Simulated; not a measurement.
# Te2Cr2, PBE: a self-consistent calculation at fixed positions

Program: an electronic-structure code (development build), plane waves with its own PAW datasets. The cell is a known structure type with other elements put in, at an estimated volume. It was generated, and needn't be a real material.

## Input

Lengths are in Å, energies in eV and positions fractional. Keys for the starting density, mixing and convergence are left out.

```yaml
crystal:
  lattice:
    - [2.01603, 3.491867, 0.0]
    - [-2.01603, 3.491867, 0.0]
    - [0.0, 0.0, 5.463417]
  atoms:
    - { symbol: Te, position: [0.3333, 0.3334, 0.25] }
    - { symbol: Te, position: [0.6666, 0.6667, 0.75] }
    - { symbol: Cr, position: [0.0, 0.0, 0.0], spin: 2.32, spin_axis: [0.0, 0.0, 1.0] }
    - { symbol: Cr, position: [0.0, 0.0, 0.5], spin: 2.32, spin_axis: [0.60143, 0.0, 0.79892] }
kpoints:
  mp_grid: { grid: [5, 5, 4], shift: [0.0, 0.0, 0.0] }
magnetization:
  noncollinear: true
  spin_orbit: false
scf:
  occupations: { method: fermi_dirac }
hamiltonian:
  pseudopotentials: { kind: paw }
  xc: pbe
basis:
  ecutwfc: 420
```

## Result

The moments were held by a constraint that the input above leaves out: spin_locking {"lock_directions": true}.

- Free energy: -20715.0131 eV per cell, -5178.7533 eV per atom (its zero depends on the PAW datasets)
- Energy extrapolated to zero smearing: -20714.9616 eV per cell
- Valence electrons: 60
- k-points at the start of the run: 27
- Spin: spinor wavefunctions
- Total spin moment of the cell: about (1.8, 0.0, 5.5) μB

Electrons near each atom are the smooth valence density's integral over a sphere (radii in Å: Te 1.40, Cr 1.40). The spheres may overlap, only waves up to 11 Å⁻¹ are summed, and the values aren't ionic charges. The spin moments are the program's own, under a smooth weight round each atom that overlaps its neighbours', so an atom can show some of a neighbour's spin and they needn't add up to the total.

| Atom | Electrons | Spin moment (x, y, z), μB |
|---|---|---|
| Te 1 | 14.33 | 0.00, 0.00, -0.01 |
| Te 2 | 14.33 | 0.00, 0.00, -0.01 |
| Cr 3 | 13.47 | 0.01, 0.00, 2.64 |
| Cr 4 | 13.47 | 1.58, 0.00, 2.11 |

Long-wave Fourier components of the smooth valence density, as its integral over the cell times exp(-iG·r), in electrons:

| h k l | d, Å | Re | Im |
|---|---|---|---|
| 1 1 0 | 3.492 | 10.1 | 0.00 |
| 1 0 0 | 3.492 | 10.1 | 0.00 |
| 0 1 0 | 3.492 | 10.1 | 0.00 |
| 1 1 1 | 2.942 | 16.0 | 0.00 |
| 1 1 -1 | 2.942 | -16.0 | 0.00 |
| 1 0 1 | 2.942 | -16.0 | -0.01 |
| 1 0 -1 | 2.942 | 16.0 | 0.01 |
| 0 1 1 | 2.942 | -16.0 | 0.01 |
| 0 1 -1 | 2.942 | 16.0 | -0.01 |
| 0 0 2 | 2.732 | 0.35 | 0.00 |
| 1 1 2 | 2.152 | 20.8 | 0.00 |
| 1 1 -2 | 2.152 | 20.8 | 0.00 |
| 0 1 2 | 2.152 | 20.9 | 0.00 |
| 0 1 -2 | 2.152 | 20.9 | 0.00 |
